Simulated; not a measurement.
# Sb2Cd2Br2SeS3, a composed functional: a self-consistent calculation at fixed positions

Program: an electronic-structure code (development build), plane waves with its own PAW datasets. The cell is a crystal's, with a point defect. It was generated, and needn't be a real material.

## Input

Lengths are in Å, energies in eV and positions fractional. Keys for the starting density, mixing and convergence are left out.

```yaml
crystal:
  lattice:
    - [-0.002674, 4.089132, -0.084862]
    - [6.491658, -2.048967, -0.065075]
    - [0.34829, 0.208394, -10.265607]
  atoms:
    - { symbol: Sb, position: [0.268996, 0.585209, 0.320414] }
    - { symbol: Sb, position: [0.759264, 0.43941, 0.681849] }
    - { symbol: Cd, position: [0.972297, 0.040297, 0.985244] }
    - { symbol: Cd, position: [0.986549, 0.004605, 0.495168] }
    - { symbol: Br, position: [0.359041, 0.753929, 0.916243] }
    - { symbol: Br, position: [0.619628, 0.291946, 0.082482] }
    - { symbol: Se, position: [0.32533, 0.728461, 0.555788] }
    - { symbol: S, position: [0.595502, 0.262223, 0.46108] }
    - { symbol: S, position: [0.940848, 0.838777, 0.262642] }
    - { symbol: S, position: [0.063565, 0.172666, 0.744385] }
kpoints:
  mp_grid: { grid: [5, 3, 2], shift: [0.0, 0.0, 0.5] }
magnetization:
  spin_polarized: false
scf:
  occupations: { method: cold, width: 0.1871 }
  lower_state_search: "off"
hamiltonian:
  pseudopotentials: { kind: paw }
  xc: { exchange: r2scan, correlation: pbesol }
total_charge: 2
basis:
  ecutwfc: 500
```

## Result

- Free energy: -43395.0517 eV per cell, -4339.5052 eV per atom (its zero depends on the PAW datasets)
- Energy extrapolated to zero smearing: -43395.0647 eV per cell
- Valence electrons: 116
- k-points at the start of the run: 15
- Spin: not polarised

Electrons near each atom are the smooth valence density's integral over a sphere (radii in Å: Sb 1.40, Cd 1.40, Br 1.40, Se 1.40, S 1.32). The spheres may overlap, only waves up to 11 Å⁻¹ are summed, and the values aren't ionic charges.

| Atom | Electrons |
|---|---|
| Sb 1 | 12.68 |
| Sb 2 | 12.67 |
| Cd 3 | 18.42 |
| Cd 4 | 18.56 |
| Br 5 | 5.91 |
| Br 6 | 5.94 |
| Se 7 | 14.96 |
| S 8 | 5.17 |
| S 9 | 5.12 |
| S 10 | 5.13 |

Long-wave Fourier components of the smooth valence density, as its integral over the cell times exp(-iG·r), in electrons:

| h k l | d, Å | Re | Im |
|---|---|---|---|
| 0 0 1 | 10.252 | -21.1 | 5.24 |
| 0 1 0 | 6.483 | 13.7 | 6.11 |
| 0 1 1 | 5.609 | 16.4 | -13.0 |
| 0 1 -1 | 5.358 | 2.33 | -13.2 |
| 0 0 2 | 5.126 | 29.3 | -1.91 |
| 0 1 2 | 4.123 | 32.4 | 7.70 |
| 0 1 -2 | 3.926 | 41.0 | -4.89 |
| 1 -1 0 | 3.901 | 9.23 | 11.2 |
| 1 0 0 | 3.894 | 22.3 | -5.48 |
| 1 0 1 | 3.708 | -5.82 | 10.8 |
| 1 -1 1 | 3.675 | 14.5 | -3.22 |
| 1 -1 -1 | 3.617 | 2.79 | 2.94 |
| 1 0 -1 | 3.576 | 11.7 | 7.93 |
| 0 0 3 | 3.417 | 11.0 | 10.3 |

This state isn't known to be the ground state.
